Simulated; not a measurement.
# In2Ag4Tm2, a composed functional: a self-consistent calculation at fixed positions

Program: an electronic-structure code (development build), plane waves with its own PAW datasets. The cell is a crystal's, with a point defect. It was generated, and needn't be a real material.

## Input

Lengths are in Å, energies in eV and positions fractional. Keys for the starting density, mixing and convergence are left out.

```yaml
crystal:
  lattice:
    - [-3.451913, -0.075776, 3.508925]
    - [3.417848, -0.026689, 3.474861]
    - [0.049087, 6.80535, -0.102464]
  atoms:
    - { symbol: In, position: [0.014962, 0.002538, 0.99046] }
    - { symbol: In, position: [0.463378, 0.482067, 0.475397] }
    - { symbol: Ag, position: [0.992141, 0.490326, 0.273195] }
    - { symbol: Tm, position: [0.485284, 0.981577, 0.724182] }
    - { symbol: Ag, position: [0.001205, 0.547896, 0.777161] }
    - { symbol: Ag, position: [0.513245, 0.988659, 0.278694] }
    - { symbol: Ag, position: [9.6e-05, 0.9954, 0.515138] }
    - { symbol: Tm, position: [0.499232, 0.505409, 0.986421] }
kpoints:
  mp_grid: { grid: [4, 4, 3], shift: [0.0, 0.5, 0.5] }
magnetization:
  spin_polarized: false
scf:
  occupations: { method: fermi_dirac }
  lower_state_search: standard
hamiltonian:
  pseudopotentials: { kind: paw }
  xc: { exchange: r2scan, correlation: pbesol }
basis:
  ecutwfc: 500
```

## Result

- Free energy: -67558.6298 eV per cell, -8444.8287 eV per atom (its zero depends on the PAW datasets)
- Energy extrapolated to zero smearing: -67558.3133 eV per cell
- Valence electrons: 148
- k-points at the start of the run: 24
- Spin: not polarised

Electrons near each atom are the smooth valence density's integral over a sphere (radii in Å: In 1.40, Ag 1.40, Tm 1.40). The spheres may overlap, only waves up to 11 Å⁻¹ are summed, and the values aren't ionic charges.

| Atom | Electrons |
|---|---|
| In 1 | 11.56 |
| In 2 | 11.62 |
| Ag 3 | 18.09 |
| Tm 4 | 21.08 |
| Ag 5 | 18.21 |
| Ag 6 | 18.15 |
| Ag 7 | 18.13 |
| Tm 8 | 20.97 |

Long-wave Fourier components of the smooth valence density, as the integral over the cell of the density times exp(-iG·r), in electrons:

| h k l | d, Å | Re | Im |
|---|---|---|---|
| 0 0 1 | 6.803 | -2.41 | 5.86 |
| 1 0 0 | 4.920 | -6.29 | -3.24 |
| 0 1 0 | 4.873 | 0.70 | 7.00 |
| 1 0 -1 | 4.046 | -12.1 | 2.42 |
| 0 1 -1 | 3.982 | -13.6 | -4.19 |
| 0 1 1 | 3.942 | -26.6 | 7.02 |
| 1 0 1 | 3.929 | -5.20 | -0.32 |
| 1 1 0 | 3.491 | -10.2 | 1.16 |
| 1 -1 0 | 3.434 | -10.1 | -0.73 |
| 0 0 2 | 3.401 | -8.50 | 11.8 |
| 1 1 -1 | 3.144 | 9.61 | -2.78 |
| 1 -1 -1 | 3.083 | 2.22 | -0.84 |
| 1 1 1 | 3.069 | 6.76 | -3.06 |
| 1 -1 1 | 3.049 | 13.3 | -2.28 |

This state isn't known to be the ground state. Spin polarisation was switched off, and a magnetic state may lie much lower.
